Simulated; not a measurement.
# F2Cs2I4Cl2, PBE0: a self-consistent calculation at fixed positions

Program: an electronic-structure code (development build), plane waves with its own PAW datasets. The cell is a known structure type with other elements put in, at an estimated volume. It was generated, and needn't be a real material.

## Input

Lengths are in Å, energies in eV and positions fractional. Keys for the starting density, mixing and convergence are left out.

```yaml
crystal:
  lattice:
    - [5.536582, 0.0, 0.0]
    - [0.0, 14.942419, 0.0]
    - [-0.200439, 0.0, 5.029993]
  atoms:
    - { symbol: F, position: [0.0, 0.0, 0.5] }
    - { symbol: F, position: [0.0, 0.5, 0.5] }
    - { symbol: Cs, position: [0.35556, 0.25, 0.48626] }
    - { symbol: Cs, position: [0.64444, 0.75, 0.51374] }
    - { symbol: I, position: [0.99848, 0.14368, 0.00569] }
    - { symbol: I, position: [0.00152, 0.64368, 0.99431] }
    - { symbol: I, position: [0.00152, 0.85632, 0.99431] }
    - { symbol: I, position: [0.99848, 0.35632, 0.00569] }
    - { symbol: Cl, position: [0.5, 0.0, 0.5] }
    - { symbol: Cl, position: [0.5, 0.5, 0.5] }
kpoints:
  mp_grid: { grid: [2, 1, 2], shift: [0, 0, 0] }
magnetization:
  spin_polarized: false
scf:
  occupations: { method: fermi_dirac }
hamiltonian:
  pseudopotentials: { kind: paw }
  xc: pbe0
basis:
  ecutwfc: 420
```

## Result

The hybrid ran on the mesh above. Its free energy and density were then corrected to a 3×2×4 mesh, by adding the change that a PBE run showed between the two meshes.

- Free energy: -45190.8314 eV per cell, -4519.0831 eV per atom (its zero depends on the PAW datasets)
- Valence electrons: 114
- k-points at the start of the run: 4
- Spin: not polarised

Electrons near each atom are the smooth valence density's integral over a sphere (radii in Å: F 0.96, Cs 1.40, I 1.40, Cl 1.28). The spheres may overlap, only waves up to 11 Å⁻¹ are summed, and the values aren't ionic charges.

| Atom | Electrons |
|---|---|
| F 1 | 6.52 |
| F 2 | 6.52 |
| Cs 3 | 6.71 |
| Cs 4 | 6.71 |
| I 5 | 14.89 |
| I 6 | 14.89 |
| I 7 | 14.89 |
| I 8 | 14.89 |
| Cl 9 | 5.94 |
| Cl 10 | 5.94 |

Long-wave Fourier components of the smooth valence density, as its integral over the cell times exp(-iG·r), in electrons:

| h k l | d, Å | Re | Im |
|---|---|---|---|
| 0 2 0 | 7.471 | -2.31 | 0.00 |
| 1 0 0 | 5.532 | 50.8 | 0.00 |
| 1 1 0 | 5.188 | -9.01 | 0.00 |
| 1 -1 0 | 5.188 | 9.01 | 0.00 |
| 0 0 1 | 5.030 | 18.9 | 0.00 |
| 0 1 1 | 4.767 | -2.47 | 0.00 |
| 0 1 -1 | 4.767 | 2.47 | 0.00 |
| 1 2 0 | 4.446 | -3.68 | 0.00 |
| 1 -2 0 | 4.446 | -3.68 | 0.00 |
| 0 2 1 | 4.173 | -24.7 | 0.00 |
| 0 2 -1 | 4.173 | -24.7 | 0.00 |
| 1 0 -1 | 3.798 | 50.1 | 0.00 |
| 0 4 0 | 3.736 | -13.3 | 0.00 |
| 1 3 0 | 3.702 | 6.98 | 0.00 |

This state isn't known to be the ground state.
